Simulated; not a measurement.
# LaS2Cs, PBE: a self-consistent calculation at fixed positions

Program: an electronic-structure code (development build), plane waves with its own PAW datasets. The cell is a known structure type with other elements put in, then strained and with its atoms displaced. It was generated, and needn't be a real material.

## Input

Lengths are in Å, energies in eV and positions fractional. Keys for the starting density, mixing and convergence are left out.

```yaml
crystal:
  lattice:
    - [4.355941, 0.014018, -0.014632]
    - [-2.165831, 3.831459, 0.023124]
    - [-2.199957, 1.304957, 7.986557]
  atoms:
    - { symbol: La, position: [0.539347, 0.502348, 0.498345], spin: 0.25 }
    - { symbol: S, position: [0.241041, 0.759121, 0.714829], spin: 0.25 }
    - { symbol: S, position: [0.772236, 0.275671, 0.300606], spin: 0.25 }
    - { symbol: Cs, position: [0.991092, 0.966133, 0.97998], spin: 0.25 }
kpoints:
  mp_grid: { grid: [5, 5, 3], shift: [0.5, 0.5, 0.5] }
magnetization:
  spin_polarized: true
scf:
  occupations: { method: fermi_dirac, width: 0.0445 }
hamiltonian:
  pseudopotentials: { kind: paw }
  xc: pbe
basis:
  ecutwfc: 420
total_charge: -1.0
```

## Result

- Free energy: -13724.1393 eV per cell, -3431.0348 eV per atom (its zero depends on the PAW datasets)
- Energy extrapolated to zero smearing: -13724.1299 eV per cell
- Valence electrons: 33
- k-points at the start of the run: 38
- Spin: collinear, with every site's spin moment under 0.01 μB

Electrons near each atom are the smooth valence density's integral over a sphere (radii in Å: La 1.40, S 1.32, Cs 1.40). The spheres may overlap, only waves up to 11 Å⁻¹ are summed, and the values aren't ionic charges.

| Atom | Electrons |
|---|---|
| La 1 | 8.26 |
| S 2 | 5.36 |
| S 3 | 5.38 |
| Cs 4 | 6.77 |

Long-wave Fourier components of the smooth valence density, as its integral over the cell times exp(-iG·r), in electrons:

| h k l | d, Å | Re | Im |
|---|---|---|---|
| 0 0 1 | 7.974 | -4.77 | 1.00 |
| 0 0 2 | 3.987 | 3.64 | 1.93 |
| 0 1 0 | 3.785 | -1.68 | 1.05 |
| 1 0 0 | 3.751 | -0.29 | 1.56 |
| 1 -1 -1 | 3.737 | 0.46 | 0.32 |
| 0 1 1 | 3.663 | 2.57 | 2.44 |
| 1 0 -1 | 3.623 | 2.22 | -1.69 |
| 1 -1 0 | 3.592 | 2.11 | -2.34 |
| 0 1 -1 | 3.218 | 13.8 | -0.16 |
| 1 -1 -2 | 3.208 | 12.7 | -1.56 |
| 1 0 1 | 3.204 | 13.3 | -0.96 |
| 0 1 2 | 3.006 | 1.59 | 0.69 |
| 1 0 -2 | 2.978 | 1.31 | 0.63 |
| 1 -1 1 | 2.951 | 0.67 | 0.82 |

This state isn't known to be the ground state.
